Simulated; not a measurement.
# CePb3, a composed functional: a self-consistent calculation at fixed positions

Program: an electronic-structure code (development build), plane waves with its own PAW datasets. The cell matches entry 1525520 of the Crystallography Open Database, at 1.037 times its volume per atom.

## Input

Lengths are in Å, energies in eV and positions fractional. Keys for the starting density, mixing and convergence are left out.

```yaml
crystal:
  lattice:
    - [4.932949, 0.0, 0.0]
    - [0.0, 4.932949, 0.0]
    - [0.0, 0.0, 4.932949]
  atoms:
    - { symbol: Ce, position: [0.0, 0.0, 0.0] }
    - { symbol: Pb, position: [0.0, 0.5, 0.5] }
    - { symbol: Pb, position: [0.5, 0.0, 0.5] }
    - { symbol: Pb, position: [0.5, 0.5, 0.0] }
kpoints:
  mp_grid: { grid: [4, 4, 4], shift: [0.0, 0.0, 0.0] }
magnetization:
  spin_polarized: false
scf:
  occupations: { method: fermi_dirac }
  lower_state_search: "off"
hamiltonian:
  pseudopotentials: { kind: paw }
  xc: { exchange: { pbe: 0.35, slater: 0.65 }, correlation: lyp }
basis:
  ecutwfc: 420
```

## Result

- Free energy: -41303.2314 eV per cell, -10325.8079 eV per atom (its zero depends on the PAW datasets)
- Energy extrapolated to zero smearing: -41303.1075 eV per cell
- Valence electrons: 54
- k-points at the start of the run: 10
- Spin: not polarised

Electrons near each atom are the smooth valence density's integral over a sphere (radii in Å: Ce 1.40, Pb 1.40). The spheres may overlap, only waves up to 11 Å⁻¹ are summed, and the values aren't ionic charges.

| Atom | Electrons |
|---|---|
| Ce 1 | 9.28 |
| Pb 2 | 12.06 |
| Pb 3 | 12.06 |
| Pb 4 | 12.06 |

Long-wave Fourier components of the smooth valence density, as its integral over the cell times exp(-iG·r), in electrons:

| h k l | d, Å | Re | Im |
|---|---|---|---|
| 0 0 1 | 4.933 | -2.72 | 0.00 |
| 0 1 0 | 4.933 | -2.72 | 0.00 |
| 1 0 0 | 4.933 | -2.72 | 0.00 |
| 0 1 1 | 3.488 | -3.00 | 0.00 |
| 0 1 -1 | 3.488 | -3.00 | 0.00 |
| 1 0 1 | 3.488 | -3.00 | 0.00 |
| 1 0 -1 | 3.488 | -3.00 | 0.00 |
| 1 1 0 | 3.488 | -3.00 | 0.00 |
| 1 -1 0 | 3.488 | -3.00 | 0.00 |
| 1 1 1 | 2.848 | 25.3 | 0.00 |
| 1 1 -1 | 2.848 | 25.3 | 0.00 |
| 1 -1 1 | 2.848 | 25.3 | 0.00 |
| 1 -1 -1 | 2.848 | 25.3 | 0.00 |
| 0 0 2 | 2.466 | 20.7 | 0.00 |

This state isn't known to be the ground state.
